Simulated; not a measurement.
# W10Sn2, PBE: a self-consistent calculation at fixed positions

Program: an electronic-structure code (development build), plane waves with its own PAW datasets. The cell is a known structure type with other elements put in, then strained and with its atoms displaced. It was generated, and needn't be a real material.

## Input

Lengths are in Å, energies in eV and positions fractional. Keys for the starting density, mixing and convergence are left out.

```yaml
crystal:
  lattice:
    - [5.062985, 0.010043, -0.001897]
    - [-2.522795, 4.394031, -0.032112]
    - [-0.003422, -0.068858, 9.12184]
  atoms:
    - { symbol: W, position: [0.336905, 0.328532, 0.248522] }
    - { symbol: W, position: [0.994343, 0.316097, 0.741774] }
    - { symbol: W, position: [0.678838, 0.011814, 0.252467] }
    - { symbol: W, position: [0.692659, 0.684192, 0.751869] }
    - { symbol: W, position: [0.018588, 0.687209, 0.245504] }
    - { symbol: W, position: [0.298584, 0.98862, 0.753567] }
    - { symbol: W, position: [0.995446, 0.989063, 0.991824] }
    - { symbol: W, position: [0.00682, 0.97809, 0.493043] }
    - { symbol: Sn, position: [0.317344, 0.649565, 0.496052] }
    - { symbol: Sn, position: [0.669222, 0.339648, 0.001077] }
    - { symbol: W, position: [0.362641, 0.677689, 0.000354] }
    - { symbol: W, position: [0.660326, 0.338499, 0.508522] }
kpoints:
  mp_grid: { grid: [4, 4, 2], shift: [0.5, 0.5, 0.0] }
magnetization:
  spin_polarized: false
scf:
  occupations: { method: fermi_dirac }
  lower_state_search: "off"
hamiltonian:
  pseudopotentials: { kind: paw }
  xc: pbe
basis:
  ecutwfc: 420
```

## Result

- Free energy: -115889.8208 eV per cell, -9657.4851 eV per atom (its zero depends on the PAW datasets)
- Energy extrapolated to zero smearing: -115889.6446 eV per cell
- Valence electrons: 168
- k-points at the start of the run: 16
- Spin: not polarised

Electrons near each atom are the smooth valence density's integral over a sphere (radii in Å: W 1.40, Sn 1.40). The spheres may overlap, only waves up to 11 Å⁻¹ are summed, and the values aren't ionic charges.

| Atom | Electrons |
|---|---|
| W 1 | 12.53 |
| W 2 | 12.53 |
| W 3 | 12.49 |
| W 4 | 12.63 |
| W 5 | 12.55 |
| W 6 | 12.60 |
| W 7 | 12.64 |
| W 8 | 12.62 |
| Sn 9 | 12.68 |
| Sn 10 | 12.68 |
| W 11 | 12.53 |
| W 12 | 12.54 |

Long-wave Fourier components of the smooth valence density, as its integral over the cell times exp(-iG·r), in electrons:

| h k l | d, Å | Re | Im |
|---|---|---|---|
| 0 0 1 | 9.121 | 0.08 | 0.34 |
| 0 0 2 | 4.561 | 0.48 | 0.39 |
| 0 1 0 | 4.399 | 1.99 | 2.64 |
| 1 0 0 | 4.396 | 2.87 | -0.21 |
| 1 -1 0 | 4.381 | 3.60 | -3.60 |
| 0 1 -1 | 3.986 | 1.97 | -0.19 |
| 1 0 -1 | 3.973 | -0.68 | -0.05 |
| 1 -1 1 | 3.959 | 1.78 | 2.03 |
| 1 0 1 | 3.947 | -3.69 | 5.67 |
| 0 1 1 | 3.939 | 1.14 | 0.82 |
| 1 -1 -1 | 3.938 | 0.09 | -1.54 |
| 0 1 -2 | 3.190 | -2.38 | -1.50 |
| 1 0 -2 | 3.178 | -5.38 | 0.21 |
| 1 -1 2 | 3.170 | -1.58 | 1.61 |

This state isn't known to be the ground state.
